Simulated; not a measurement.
# Ce2Sn2Te2, r2SCAN: a self-consistent calculation at fixed positions

Program: an electronic-structure code (development build), plane waves with its own PAW datasets. The cell is a known structure type with other elements put in, then strained and with its atoms displaced. It was generated, and needn't be a real material.

## Input

Lengths are in Å, energies in eV and positions fractional. Keys for the starting density, mixing and convergence are left out.

```yaml
crystal:
  lattice:
    - [2.489387, 4.333126, -0.088523]
    - [-2.569064, 4.379127, -0.032643]
    - [-0.091214, -0.114189, 8.470832]
  atoms:
    - { symbol: Ce, position: [0.000869, 0.990763, 0.02664] }
    - { symbol: Ce, position: [0.991969, 0.008761, 0.529164] }
    - { symbol: Sn, position: [0.674393, 0.6721, 0.803871] }
    - { symbol: Sn, position: [0.32875, 0.334445, 0.296518] }
    - { symbol: Te, position: [0.662234, 0.663612, 0.223072] }
    - { symbol: Te, position: [0.324657, 0.343842, 0.719834] }
kpoints:
  mp_grid: { grid: [4, 4, 2], shift: [0.5, 0.0, 0.5] }
magnetization:
  spin_polarized: false
scf:
  occupations: { method: gaussian, width: 0.107 }
  lower_state_search: standard
hamiltonian:
  pseudopotentials: { kind: paw }
  xc: r2scan
basis:
  ecutwfc: 500
```

## Result

- Free energy: -39248.4709 eV per cell, -6541.4118 eV per atom (its zero depends on the PAW datasets)
- Energy extrapolated to zero smearing: -39248.4009 eV per cell
- Valence electrons: 84
- k-points at the start of the run: 16
- Spin: not polarised

Electrons near each atom are the smooth valence density's integral over a sphere (radii in Å: Ce 1.40, Sn 1.40, Te 1.40). The spheres may overlap, only waves up to 11 Å⁻¹ are summed, and the values aren't ionic charges.

| Atom | Electrons |
|---|---|
| Ce 1 | 9.24 |
| Ce 2 | 9.24 |
| Sn 3 | 12.27 |
| Sn 4 | 12.27 |
| Te 5 | 14.15 |
| Te 6 | 14.14 |

Long-wave Fourier components of the smooth valence density, as its integral over the cell times exp(-iG·r), in electrons:

| h k l | d, Å | Re | Im |
|---|---|---|---|
| 0 0 1 | 8.467 | 0.30 | -0.07 |
| 0 1 0 | 4.409 | -8.82 | 0.55 |
| 1 1 0 | 4.354 | -8.53 | 0.50 |
| 1 0 0 | 4.338 | -7.23 | -0.07 |
| 0 0 2 | 4.233 | -25.9 | -1.07 |
| 0 1 1 | 3.919 | 2.72 | 9.62 |
| 1 1 -1 | 3.917 | 3.66 | -7.70 |
| 1 0 -1 | 3.913 | -2.96 | 7.46 |
| 0 1 -1 | 3.902 | -2.47 | 9.42 |
| 1 1 1 | 3.829 | -4.06 | -8.85 |
| 1 0 1 | 3.810 | 2.65 | 9.64 |
| 1 0 -2 | 3.081 | 24.9 | 5.36 |
| 1 1 -2 | 3.078 | 23.9 | 5.32 |
| 0 1 2 | 3.062 | 24.0 | -4.44 |

This state isn't known to be the ground state.
